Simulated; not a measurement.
# RbReSe2, a composed functional: a self-consistent calculation at fixed positions

Program: an electronic-structure code (development build), plane waves with its own PAW datasets. The cell is a known structure type with other elements put in, at an estimated volume. It was generated, and needn't be a real material.

## Input

Lengths are in Å, energies in eV and positions fractional. Keys for the starting density, mixing and convergence are left out.

```yaml
crystal:
  lattice:
    - [2.03499, 3.524706, 0.0]
    - [-2.03499, 3.524706, 0.0]
    - [-2.03499, 1.174899, 7.490179]
  atoms:
    - { symbol: Rb, position: [0.5, 0.0, 0.5] }
    - { symbol: Re, position: [0.0, 0.0, 0.0] }
    - { symbol: Se, position: [0.2653, 0.4694, 0.7959] }
    - { symbol: Se, position: [0.7347, 0.5306, 0.2041] }
kpoints:
  mp_grid: { grid: [5, 5, 3], shift: [0.0, 0.5, 0.0] }
magnetization:
  spin_polarized: false
scf:
  occupations: { method: fermi_dirac }
  lower_state_search: "off"
hamiltonian:
  pseudopotentials: { kind: paw }
  xc: { exchange: r2scan, correlation: pbesol }
basis:
  ecutwfc: 500
```

## Result

- Free energy: -25146.4876 eV per cell, -6286.6219 eV per atom (its zero depends on the PAW datasets)
- Energy extrapolated to zero smearing: -25146.3801 eV per cell
- Valence electrons: 56
- k-points at the start of the run: 24
- Spin: not polarised

Electrons near each atom are the smooth valence density's integral over a sphere (radii in Å: Rb 1.40, Re 1.40, Se 1.40). The spheres may overlap, only waves up to 11 Å⁻¹ are summed, and the values aren't ionic charges.

| Atom | Electrons |
|---|---|
| Rb 1 | 7.55 |
| Re 2 | 13.05 |
| Se 3 | 15.02 |
| Se 4 | 15.02 |

Long-wave Fourier components of the smooth valence density, as its integral over the cell times exp(-iG·r), in electrons:

| h k l | d, Å | Re | Im |
|---|---|---|---|
| 0 0 1 | 7.490 | 14.3 | 0.00 |
| 0 0 2 | 3.745 | -5.62 | 0.00 |
| 0 1 1 | 3.482 | 2.17 | 0.00 |
| 1 1 0 | 3.482 | 2.18 | 0.00 |
| 1 0 0 | 3.482 | 2.18 | 0.00 |
| 0 1 0 | 3.363 | -9.06 | 0.00 |
| 1 1 1 | 3.363 | -9.07 | 0.00 |
| 1 0 -1 | 3.363 | -9.07 | 0.00 |
| 1 1 -1 | 2.986 | 32.4 | 0.00 |
| 0 1 2 | 2.986 | 32.4 | 0.00 |
| 1 0 1 | 2.986 | 32.4 | 0.00 |
| 0 1 -1 | 2.773 | -5.75 | 0.00 |
| 1 1 2 | 2.773 | -5.75 | 0.00 |
| 1 0 -2 | 2.773 | -5.75 | 0.00 |

This state isn't known to be the ground state.
